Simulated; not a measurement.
# Ir2BaO6, a composed functional: a self-consistent calculation at fixed positions

Program: an electronic-structure code (development build), plane waves with its own PAW datasets. The cell is a crystal's, with a point defect. It was generated, and needn't be a real material.

## Input

Lengths are in Å, energies in eV and positions fractional. Keys for the starting density, mixing and convergence are left out.

```yaml
crystal:
  lattice:
    - [8.355341, 0.030847, 0.217223]
    - [0.015423, 4.079622, 0.012247]
    - [0.108611, 0.012247, 4.224707]
  atoms:
    - { symbol: Ir, position: [0.00467, 0.00162, 0.987506] }
    - { symbol: Ir, position: [0.496045, 0.003106, 0.002744] }
    - { symbol: Ba, position: [0.749718, 0.498856, 0.517109] }
    - { symbol: O, position: [0.245875, 0.986186, 0.015325] }
    - { symbol: O, position: [0.74695, 0.986605, 0.9999] }
    - { symbol: O, position: [0.99259, 0.490295, 0.005676] }
    - { symbol: O, position: [0.503344, 0.493654, 0.9977] }
    - { symbol: O, position: [0.000174, 0.010093, 0.505274] }
    - { symbol: O, position: [0.502966, 0.990606, 0.505381] }
kpoints:
  mp_grid: { grid: [2, 5, 4], shift: [0.0, 0.5, 0.5] }
magnetization:
  spin_polarized: false
scf:
  occupations: { method: fermi_dirac }
  lower_state_search: "off"
hamiltonian:
  pseudopotentials: { kind: paw }
  xc: { exchange: r2scan, correlation: pbe }
basis:
  ecutwfc: 500
```

## Result

- Free energy: -33261.0517 eV per cell, -3695.6724 eV per atom (its zero depends on the PAW datasets)
- Energy extrapolated to zero smearing: -33260.8853 eV per cell
- Valence electrons: 80
- k-points at the start of the run: 20
- Spin: not polarised

Electrons near each atom are the smooth valence density's integral over a sphere (radii in Å: Ir 1.40, Ba 1.40, O 0.95). The spheres may overlap, only waves up to 11 Å⁻¹ are summed, and the values aren't ionic charges.

| Atom | Electrons |
|---|---|
| Ir 1 | 15.77 |
| Ir 2 | 15.74 |
| Ba 3 | 7.35 |
| O 4 | 5.51 |
| O 5 | 5.65 |
| O 6 | 5.63 |
| O 7 | 5.63 |
| O 8 | 5.58 |
| O 9 | 5.58 |

Long-wave Fourier components of the smooth valence density, as its integral over the cell times exp(-iG·r), in electrons:

| h k l | d, Å | Re | Im |
|---|---|---|---|
| 1 0 0 | 8.347 | 0.01 | 7.99 |
| 0 0 1 | 4.220 | 29.5 | 1.11 |
| 2 0 0 | 4.173 | 29.4 | -0.55 |
| 0 1 0 | 4.080 | 29.2 | -0.06 |
| 1 0 1 | 3.847 | -1.00 | -4.30 |
| 1 0 -1 | 3.690 | 0.97 | -5.69 |
| 1 1 0 | 3.676 | 0.08 | -6.01 |
| 1 -1 0 | 3.655 | -0.01 | -4.76 |
| 2 0 1 | 3.047 | 14.1 | 0.80 |
| 0 1 1 | 2.942 | 13.4 | 0.28 |
| 2 1 0 | 2.928 | 13.5 | -2.37 |
| 0 1 -1 | 2.925 | 13.2 | -0.18 |
| 2 -1 0 | 2.907 | 13.2 | 0.61 |
| 2 0 -1 | 2.894 | 13.0 | -0.94 |

This state isn't known to be the ground state.
